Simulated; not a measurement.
# Nb4N2, r2SCAN: a self-consistent calculation at fixed positions

Program: an electronic-structure code (development build), plane waves with its own PAW datasets. The cell is a known structure type with other elements put in, at an estimated volume. It was generated, and needn't be a real material.

## Input

Lengths are in Å, energies in eV and positions fractional. Keys for the starting density, mixing and convergence are left out.

```yaml
crystal:
  lattice:
    - [0.0, 4.269554, 0.0]
    - [4.269554, 0.0, 0.0]
    - [2.134777, 2.134777, -4.066242]
  atoms:
    - { symbol: Nb, position: [0.258, 0.258, 0.484] }
    - { symbol: Nb, position: [0.008, 0.508, 0.984] }
    - { symbol: Nb, position: [0.492, 0.992, 0.016] }
    - { symbol: Nb, position: [0.742, 0.742, 0.516] }
    - { symbol: "N", position: [0.0, 0.0, 0.0] }
    - { symbol: "N", position: [0.75, 0.25, 0.5] }
kpoints:
  mp_grid: { grid: [5, 5, 5], shift: [0.0, 0.0, 0.5] }
magnetization:
  spin_polarized: false
scf:
  occupations: { method: gaussian, width: 0.1095 }
  lower_state_search: "off"
hamiltonian:
  pseudopotentials: { kind: paw }
  xc: r2scan
basis:
  ecutwfc: 500
```

## Result

- Free energy: -19029.3952 eV per cell, -3171.5659 eV per atom (its zero depends on the PAW datasets)
- Energy extrapolated to zero smearing: -19029.3860 eV per cell
- Valence electrons: 62
- k-points at the start of the run: 18
- Spin: not polarised

Electrons near each atom are the smooth valence density's integral over a sphere (radii in Å: Nb 1.40, N 1.02). The spheres may overlap, only waves up to 11 Å⁻¹ are summed, and the values aren't ionic charges.

| Atom | Electrons |
|---|---|
| Nb 1 | 11.82 |
| Nb 2 | 11.82 |
| Nb 3 | 11.82 |
| Nb 4 | 11.82 |
| N 5 | 5.27 |
| N 6 | 5.27 |

Long-wave Fourier components of the smooth valence density, as the integral over the cell of the density times exp(-iG·r), in electrons:

| h k l | d, Å | Re | Im |
|---|---|---|---|
| 0 1 0 | 3.780 | 2.94 | -2.94 |
| 0 1 1 | 3.780 | 2.94 | 2.94 |
| 1 0 0 | 3.780 | 2.94 | 2.94 |
| 1 0 1 | 3.780 | 2.94 | -2.94 |
| 1 1 0 | 2.424 | -14.8 | 0.00 |
| 1 1 2 | 2.424 | -14.8 | 0.00 |
| 1 -1 1 | 2.424 | -14.8 | 0.00 |
| 1 -1 -1 | 2.424 | -14.8 | 0.00 |
| 0 1 2 | 2.288 | 3.89 | -3.89 |
| 0 1 -1 | 2.288 | 3.89 | 3.89 |
| 1 0 2 | 2.288 | 3.89 | 3.89 |
| 1 0 -1 | 2.288 | 3.89 | -3.89 |
| 0 2 1 | 2.135 | 21.4 | 0.00 |
| 2 0 1 | 2.135 | 21.4 | 0.00 |

This state isn't known to be the ground state.
